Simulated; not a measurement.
# Sr4Li4Sb4, BLYP: a self-consistent calculation at fixed positions

Program: an electronic-structure code (development build), plane waves with its own PAW datasets. The cell matches entry 1528545 of the Crystallography Open Database, at 1.017 times its volume per atom.

## Input

Lengths are in Å, energies in eV and positions fractional. Keys for the starting density, mixing and convergence are left out.

```yaml
crystal:
  lattice:
    - [8.089358, 0.0, 0.0]
    - [0.0, 4.843699, 0.0]
    - [0.0, 0.0, 8.502797]
  atoms:
    - { symbol: Sr, position: [0.0034, 0.25, 0.2909] }
    - { symbol: Sr, position: [0.4966, 0.75, 0.7909] }
    - { symbol: Sr, position: [0.5034, 0.25, 0.2091] }
    - { symbol: Sr, position: [0.9966, 0.75, 0.7091] }
    - { symbol: Li, position: [0.339, 0.75, 0.4243] }
    - { symbol: Li, position: [0.161, 0.25, 0.9243] }
    - { symbol: Li, position: [0.839, 0.75, 0.0757] }
    - { symbol: Li, position: [0.661, 0.25, 0.5757] }
    - { symbol: Sb, position: [0.2752, 0.25, 0.5927] }
    - { symbol: Sb, position: [0.2248, 0.75, 0.0927] }
    - { symbol: Sb, position: [0.7752, 0.25, 0.9073] }
    - { symbol: Sb, position: [0.7248, 0.75, 0.4073] }
kpoints:
  mp_grid: { grid: [3, 4, 2], shift: [0.0, 0.0, 0.5] }
magnetization:
  spin_polarized: false
scf:
  occupations: { method: fermi_dirac, width: 0.0207 }
  lower_state_search: "off"
hamiltonian:
  pseudopotentials: { kind: paw }
  xc: blyp
basis:
  ecutwfc: 420
```

## Result

- Free energy: -41063.5438 eV per cell, -3421.9620 eV per atom (its zero depends on the PAW datasets)
- Energy extrapolated to zero smearing: -41063.5438 eV per cell
- Valence electrons: 112
- k-points at the start of the run: 6
- Spin: not polarised

Electrons near each atom are the smooth valence density's integral over a sphere (radii in Å: Sr 1.40, Li 1.40, Sb 1.40). The spheres may overlap, only waves up to 11 Å⁻¹ are summed, and the values aren't ionic charges.

| Atom | Electrons |
|---|---|
| Sr 1 | 8.02 |
| Sr 2 | 8.02 |
| Sr 3 | 8.02 |
| Sr 4 | 8.02 |
| Li 5 | 2.62 |
| Li 6 | 2.62 |
| Li 7 | 2.62 |
| Li 8 | 2.62 |
| Sb 9 | 13.26 |
| Sb 10 | 13.26 |
| Sb 11 | 13.26 |
| Sb 12 | 13.26 |

Long-wave Fourier components of the smooth valence density, as the integral over the cell of the density times exp(-iG·r), in electrons:

| h k l | d, Å | Re | Im |
|---|---|---|---|
| 1 0 1 | 5.861 | 3.71 | 0.00 |
| 1 0 -1 | 5.861 | 3.71 | 0.00 |
| 0 0 2 | 4.251 | 0.86 | 0.00 |
| 0 1 1 | 4.209 | 4.49 | 0.00 |
| 0 1 -1 | 4.209 | -4.49 | 0.00 |
| 2 0 0 | 4.045 | -21.4 | 0.00 |
| 1 0 2 | 3.763 | -32.6 | 0.00 |
| 1 0 -2 | 3.763 | 32.6 | 0.00 |
| 1 1 1 | 3.734 | 28.8 | 0.00 |
| 1 1 -1 | 3.734 | 28.8 | 0.00 |
| 1 -1 1 | 3.734 | -28.8 | 0.00 |
| 1 -1 -1 | 3.734 | -28.8 | 0.00 |
| 2 0 1 | 3.652 | -4.72 | 0.00 |
| 2 0 -1 | 3.652 | 4.72 | 0.00 |

This state isn't known to be the ground state.
